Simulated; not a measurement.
# F4S4Hg6, PBE: a self-consistent calculation at fixed positions

Program: an electronic-structure code (development build), plane waves with its own PAW datasets. The cell is a slab in vacuum. It was generated, and needn't be a real material.

## Input

Lengths are in Å, energies in eV and positions fractional. Keys for the starting density, mixing and convergence are left out.

```yaml
crystal:
  lattice:
    - [7.110736, 0.0, 0.0]
    - [-0.010355, 11.940316, 0.0]
    - [0.0, 0.0, 10.719792]
  atoms:
    - { symbol: F, position: [0.20325, 0.638628, 0.276406] }
    - { symbol: F, position: [0.195429, 0.178777, 0.202318] }
    - { symbol: F, position: [0.541855, 0.355492, 0.041991] }
    - { symbol: F, position: [0.647976, 0.893935, 0.070227] }
    - { symbol: S, position: [0.701411, 0.139047, 0.273857] }
    - { symbol: S, position: [0.04278, 0.433075, 0.04256] }
    - { symbol: S, position: [0.707036, 0.607055, 0.198024] }
    - { symbol: S, position: [0.140927, 0.894541, 0.068297] }
    - { symbol: Hg, position: [0.508424, 0.10023, 0.092024] }
    - { symbol: Hg, position: [0.291621, 0.431413, 0.204703] }
    - { symbol: Hg, position: [0.951339, 0.016554, 0.195694] }
    - { symbol: Hg, position: [0.51049, 0.764128, 0.254878] }
    - { symbol: Hg, position: [0.854234, 0.308691, 0.174277] }
    - { symbol: Hg, position: [0.949826, 0.730414, 0.125385] }
kpoints:
  mp_grid: { grid: [3, 2, 1], shift: [0.5, 0.0, 0.0] }
magnetization:
  spin_polarized: false
scf:
  occupations: { method: fermi_dirac }
  lower_state_search: "off"
hamiltonian:
  pseudopotentials: { kind: paw }
  xc: pbe
basis:
  ecutwfc: 420
```

## Result

- Free energy: -89715.9876 eV per cell, -6408.2848 eV per atom (its zero depends on the PAW datasets)
- Energy extrapolated to zero smearing: -89715.9603 eV per cell
- Valence electrons: 172
- k-points at the start of the run: 4
- Spin: not polarised

Electrons near each atom are the smooth valence density's integral over a sphere (radii in Å: F 0.96, S 1.32, Hg 1.40). The spheres may overlap, only waves up to 11 Å⁻¹ are summed, and the values aren't ionic charges.

| Atom | Electrons |
|---|---|
| F 1 | 6.57 |
| F 2 | 6.57 |
| F 3 | 6.55 |
| F 4 | 6.56 |
| S 5 | 5.24 |
| S 6 | 5.09 |
| S 7 | 5.17 |
| S 8 | 5.17 |
| Hg 9 | 18.32 |
| Hg 10 | 18.31 |
| Hg 11 | 18.53 |
| Hg 12 | 18.38 |
| Hg 13 | 18.46 |
| Hg 14 | 18.51 |

Long-wave Fourier components of the smooth valence density, as its integral over the cell times exp(-iG·r), in electrons:

| h k l | d, Å | Re | Im |
|---|---|---|---|
| 0 1 0 | 11.940 | 7.68 | -2.72 |
| 0 0 1 | 10.720 | 74.9 | -129 |
| 0 1 1 | 7.977 | 9.42 | -12.0 |
| 0 1 -1 | 7.977 | 8.34 | -5.88 |
| 1 0 0 | 7.111 | 3.74 | 8.90 |
| 1 -1 0 | 6.112 | -1.99 | 15.8 |
| 1 1 0 | 6.107 | -1.96 | 19.7 |
| 0 2 0 | 5.970 | -14.1 | 3.58 |
| 1 0 1 | 5.926 | 8.22 | 3.54 |
| 1 0 -1 | 5.926 | 0.28 | 16.2 |
| 0 0 2 | 5.360 | -50.1 | -82.3 |
| 1 -1 1 | 5.309 | 19.8 | -18.8 |
| 1 -1 -1 | 5.309 | -28.5 | -10.6 |
| 1 1 1 | 5.306 | -2.73 | 14.0 |

This state isn't known to be the ground state.
